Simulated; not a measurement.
# ClAu2, RPBE: a self-consistent calculation at fixed positions

Program: an electronic-structure code (development build), plane waves with its own PAW datasets. The cell is a known structure type with other elements put in, then strained and with its atoms displaced. It was generated, and needn't be a real material.

## Input

Lengths are in Å, energies in eV and positions fractional. Keys for the starting density, mixing and convergence are left out.

```yaml
crystal:
  lattice:
    - [-0.023409, -0.000887, 4.459786]
    - [3.099117, -0.03288, -0.016431]
    - [1.511979, 4.635964, -2.239042]
  atoms:
    - { symbol: Cl, position: [0.004887, 0.983185, 0.978646] }
    - { symbol: Au, position: [0.313436, 0.666947, 0.695813] }
    - { symbol: Au, position: [0.620014, 0.459397, 0.295945] }
kpoints:
  mp_grid: { grid: [5, 6, 4], shift: [0.5, 0.5, 0.0] }
magnetization:
  spin_polarized: false
scf:
  occupations: { method: fermi_dirac }
  lower_state_search: "off"
hamiltonian:
  pseudopotentials: { kind: paw }
  xc: rpbe
basis:
  ecutwfc: 420
```

## Result

- Free energy: -27408.9336 eV per cell, -9136.3112 eV per atom (its zero depends on the PAW datasets)
- Energy extrapolated to zero smearing: -27408.9170 eV per cell
- Valence electrons: 45
- k-points at the start of the run: 60
- Spin: not polarised

Electrons near each atom are the smooth valence density's integral over a sphere (radii in Å: Cl 1.28, Au 1.40). The spheres may overlap, only waves up to 11 Å⁻¹ are summed, and the values aren't ionic charges.

| Atom | Electrons |
|---|---|
| Cl 1 | 6.11 |
| Au 2 | 17.58 |
| Au 3 | 17.58 |

Long-wave Fourier components of the smooth valence density, as its integral over the cell times exp(-iG·r), in electrons:

| h k l | d, Å | Re | Im |
|---|---|---|---|
| 0 0 1 | 4.651 | -4.29 | 0.45 |
| 1 0 -1 | 4.022 | -12.3 | -3.92 |
| 1 0 0 | 4.021 | -11.2 | -3.52 |
| 0 1 0 | 2.959 | -13.6 | 7.47 |
| 0 1 1 | 2.921 | -3.84 | 3.53 |
| 1 -1 -1 | 2.557 | 18.6 | 9.86 |
| 1 0 -2 | 2.546 | 21.1 | 2.16 |
| 1 0 1 | 2.545 | 21.1 | 4.71 |
| 1 1 0 | 2.532 | 21.0 | -3.32 |
| 0 0 2 | 2.326 | -12.3 | -0.18 |
| 1 -1 0 | 2.257 | 1.39 | -0.69 |
| 1 1 -1 | 2.241 | 1.93 | -0.12 |
| 2 0 -1 | 2.230 | 17.5 | 6.04 |
| 1 -1 -2 | 2.225 | -6.10 | -5.63 |

This state isn't known to be the ground state.
